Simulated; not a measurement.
# Fe2Te4S8, a composed functional: a self-consistent calculation at fixed positions

Program: an electronic-structure code (development build), plane waves with its own PAW datasets. The cell is a known structure type with other elements put in, then strained and with its atoms displaced. It was generated, and needn't be a real material.

## Input

Lengths are in Å, energies in eV and positions fractional. Keys for the starting density, mixing and convergence are left out.

```yaml
crystal:
  lattice:
    - [-0.117364, 5.43505, 5.382814]
    - [5.499314, -0.249012, 5.514462]
    - [5.157835, 5.22522, 0.092466]
  atoms:
    - { symbol: Fe, position: [0.105428, 0.144194, 0.125154] }
    - { symbol: Fe, position: [0.862801, 0.892982, 0.869549] }
    - { symbol: Te, position: [0.506103, 0.502686, 0.488045] }
    - { symbol: Te, position: [0.017236, 0.486456, 0.508298] }
    - { symbol: Te, position: [0.511507, 0.49284, 0.9863] }
    - { symbol: Te, position: [0.471885, 0.004736, 0.522377] }
    - { symbol: S, position: [0.248005, 0.260796, 0.254895] }
    - { symbol: S, position: [0.283691, 0.749004, 0.729095] }
    - { symbol: S, position: [0.264386, 0.243068, 0.726027] }
    - { symbol: S, position: [0.74074, 0.291891, 0.730573] }
    - { symbol: S, position: [0.699831, 0.269794, 0.276406] }
    - { symbol: S, position: [0.752931, 0.731999, 0.73012] }
    - { symbol: S, position: [0.265243, 0.72639, 0.252975] }
    - { symbol: S, position: [0.743805, 0.723304, 0.306617] }
kpoints:
  mp_grid: { grid: [3, 3, 3], shift: [0.5, 0.5, 0.0] }
magnetization:
  spin_polarized: false
scf:
  occupations: { method: fermi_dirac }
  lower_state_search: "off"
hamiltonian:
  pseudopotentials: { kind: paw }
  xc:
    exchange: { pbe: { weight: 1.0, kappa: 1.037, mu: 0.1135 } }
    correlation: pbe
basis:
  ecutwfc: 420
```

## Result

- Free energy: -43450.6843 eV per cell, -3103.6203 eV per atom (its zero depends on the PAW datasets)
- Energy extrapolated to zero smearing: -43450.3227 eV per cell
- Valence electrons: 144
- k-points at the start of the run: 14
- Spin: not polarised

Electrons near each atom are the smooth valence density's integral over a sphere (radii in Å: Fe 1.40, Te 1.40, S 1.32). The spheres may overlap, only waves up to 11 Å⁻¹ are summed, and the values aren't ionic charges.

| Atom | Electrons |
|---|---|
| Fe 1 | 15.20 |
| Fe 2 | 15.03 |
| Te 3 | 14.15 |
| Te 4 | 14.11 |
| Te 5 | 14.08 |
| Te 6 | 14.14 |
| S 7 | 5.30 |
| S 8 | 5.34 |
| S 9 | 5.43 |
| S 10 | 5.38 |
| S 11 | 5.38 |
| S 12 | 5.30 |
| S 13 | 5.24 |
| S 14 | 5.29 |

Long-wave Fourier components of the smooth valence density, as its integral over the cell times exp(-iG·r), in electrons:

| h k l | d, Å | Re | Im |
|---|---|---|---|
| 0 1 0 | 6.528 | -11.3 | -4.28 |
| 1 0 0 | 6.319 | -10.0 | -0.39 |
| 1 1 1 | 6.142 | 10.4 | -0.36 |
| 0 0 1 | 6.001 | -12.0 | 3.24 |
| 1 0 1 | 5.440 | 0.14 | 1.30 |
| 1 1 0 | 5.399 | 0.42 | -4.40 |
| 0 1 1 | 5.369 | -0.26 | 1.78 |
| 1 -1 0 | 3.993 | 26.3 | 1.62 |
| 1 2 1 | 3.888 | -25.9 | 1.60 |
| 0 1 -1 | 3.841 | 26.0 | -4.85 |
| 2 1 1 | 3.823 | -25.8 | -5.31 |
| 1 0 -1 | 3.731 | 25.7 | 4.78 |
| 1 1 2 | 3.670 | -25.8 | 5.05 |
| 1 -1 1 | 3.371 | 36.5 | 1.81 |

This state isn't known to be the ground state.
